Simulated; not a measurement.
# MoO6CoSr2, r2SCAN +U: a self-consistent calculation at fixed positions

Program: an electronic-structure code (development build), plane waves with its own PAW datasets. The cell matches entry 1541625 of the Crystallography Open Database, at 1.010 times its volume per atom.

## Input

Lengths are in Å, energies in eV and positions fractional. Keys for the starting density, mixing and convergence are left out.

```yaml
crystal:
  lattice:
    - [0.0, 3.972515, 3.972515]
    - [3.972515, 0.0, 3.972515]
    - [3.972515, 3.972515, 0.0]
  atoms:
    - { symbol: Mo, position: [0.0, 0.0, 0.0] }
    - { symbol: O, position: [0.75, 0.25, 0.25] }
    - { symbol: O, position: [0.25, 0.75, 0.25] }
    - { symbol: O, position: [0.25, 0.75, 0.75] }
    - { symbol: O, position: [0.75, 0.25, 0.75] }
    - { symbol: O, position: [0.25, 0.25, 0.75] }
    - { symbol: O, position: [0.75, 0.75, 0.25] }
    - { symbol: Co, position: [0.5, 0.5, 0.5] }
    - { symbol: Sr, position: [0.25, 0.25, 0.25] }
    - { symbol: Sr, position: [0.75, 0.75, 0.75] }
kpoints:
  mp_grid: { grid: [4, 4, 4], shift: [0.0, 0.0, 0.0] }
magnetization:
  spin_polarized: false
scf:
  occupations: { method: tetrahedron }
  lower_state_search: "off"
hamiltonian:
  pseudopotentials: { kind: paw }
  xc: r2scan
  hubbard:
    projectors: all-electron-ortho-atomic
    sites:
      - { species: Co, l: d, u_eff: 4.37 }
      - { species: Mo, l: d, u_eff: 2.25 }
basis:
  ecutwfc: 500
```

## Result

- Free energy: -20624.2576 eV per cell, -2062.4258 eV per atom (its zero depends on the PAW datasets)
- Valence electrons: 87
- k-points at the start of the run: 8
- Spin: not polarised

Electrons near each atom are the smooth valence density's integral over a sphere (radii in Å: Mo 1.40, O 0.95, Co 1.39, Sr 1.40). The spheres may overlap, only waves up to 11 Å⁻¹ are summed, and the values aren't ionic charges.

| Atom | Electrons |
|---|---|
| Mo 1 | 13.18 |
| O 2 | 5.73 |
| O 3 | 5.73 |
| O 4 | 5.73 |
| O 5 | 5.73 |
| O 6 | 5.73 |
| O 7 | 5.73 |
| Co 8 | 17.07 |
| Sr 9 | 8.00 |
| Sr 10 | 8.00 |

Eigenvalues of the Hubbard occupation matrices (for one spin):

- Mo 1 4d: 0.39 0.39 0.42 0.42 0.42
- Co 8 3d: 0.33 0.33 0.99 0.99 0.99

Long-wave Fourier components of the smooth valence density, as its integral over the cell times exp(-iG·r), in electrons:

| h k l | d, Å | Re | Im |
|---|---|---|---|
| 0 0 1 | 4.587 | -4.27 | 0.00 |
| 0 1 0 | 4.587 | -4.27 | 0.00 |
| 1 0 0 | 4.587 | -4.27 | 0.00 |
| 1 1 1 | 4.587 | -4.27 | 0.00 |
| 0 1 1 | 3.973 | 21.5 | 0.00 |
| 1 0 1 | 3.973 | 21.5 | 0.00 |
| 1 1 0 | 3.973 | 21.5 | 0.00 |
| 0 1 -1 | 2.809 | 18.8 | 0.00 |
| 1 0 -1 | 2.809 | 18.8 | 0.00 |
| 1 1 2 | 2.809 | 18.8 | 0.00 |
| 1 -1 0 | 2.809 | 18.8 | 0.00 |
| 1 2 1 | 2.809 | 18.8 | 0.00 |
| 2 1 1 | 2.809 | 18.8 | 0.00 |
| 0 1 2 | 2.396 | -5.22 | 0.00 |

This state isn't known to be the ground state.
